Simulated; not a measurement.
# Se4Ge4, r2SCAN: a self-consistent calculation at fixed positions

Program: an electronic-structure code (development build), plane waves with its own PAW datasets. The cell matches entry 4003515 of the Crystallography Open Database, at 0.987 times its volume per atom.

## Input

Lengths are in Å, energies in eV and positions fractional. Keys for the starting density, mixing and convergence are left out.

```yaml
crystal:
  lattice:
    - [10.785414, 0.0, 0.0]
    - [0.0, 3.818652, 0.0]
    - [0.0, 0.0, 4.376092]
  atoms:
    - { symbol: Se, position: [0.1465, 0.75, 0.4976] }
    - { symbol: Se, position: [0.3535, 0.25, 0.9976] }
    - { symbol: Se, position: [0.6465, 0.75, 0.0024] }
    - { symbol: Se, position: [0.8535, 0.25, 0.5024] }
    - { symbol: Ge, position: [0.37899, 0.75, 0.6113] }
    - { symbol: Ge, position: [0.12101, 0.25, 0.1113] }
    - { symbol: Ge, position: [0.87899, 0.75, 0.8887] }
    - { symbol: Ge, position: [0.62101, 0.25, 0.3887] }
kpoints:
  mp_grid: { grid: [2, 5, 4], shift: [0.0, 0.5, 0.0] }
magnetization:
  spin_polarized: false
scf:
  occupations: { method: gaussian, width: 0.0604 }
  lower_state_search: "off"
hamiltonian:
  pseudopotentials: { kind: paw }
  xc: r2scan
basis:
  ecutwfc: 500
```

## Result

- Free energy: -39125.5550 eV per cell, -4890.6944 eV per atom (its zero depends on the PAW datasets)
- Energy extrapolated to zero smearing: -39125.5550 eV per cell
- Valence electrons: 120
- k-points at the start of the run: 18
- Spin: not polarised

Electrons near each atom are the smooth valence density's integral over a sphere (radii in Å: Se 1.40, Ge 1.40). The spheres may overlap, only waves up to 11 Å⁻¹ are summed, and the values aren't ionic charges.

| Atom | Electrons |
|---|---|
| Se 1 | 15.13 |
| Se 2 | 15.13 |
| Se 3 | 15.13 |
| Se 4 | 15.13 |
| Ge 5 | 12.68 |
| Ge 6 | 12.68 |
| Ge 7 | 12.68 |
| Ge 8 | 12.68 |

Long-wave Fourier components of the smooth valence density, as its integral over the cell times exp(-iG·r), in electrons:

| h k l | d, Å | Re | Im |
|---|---|---|---|
| 2 0 0 | 5.393 | -12.4 | 0.00 |
| 1 0 1 | 4.055 | -6.21 | 0.00 |
| 1 0 -1 | 4.055 | -6.21 | 0.00 |
| 2 0 1 | 3.398 | -26.9 | 0.00 |
| 2 0 -1 | 3.398 | 26.9 | 0.00 |
| 2 1 0 | 3.116 | 3.85 | 0.00 |
| 2 -1 0 | 3.116 | -3.85 | 0.00 |
| 0 1 1 | 2.877 | -23.4 | 0.00 |
| 0 1 -1 | 2.877 | 23.4 | 0.00 |
| 1 1 1 | 2.780 | -52.4 | 0.00 |
| 1 1 -1 | 2.780 | -52.4 | 0.00 |
| 1 -1 1 | 2.780 | 52.4 | 0.00 |
| 1 -1 -1 | 2.780 | 52.4 | 0.00 |
| 3 0 1 | 2.778 | 20.2 | 0.00 |

This state isn't known to be the ground state.
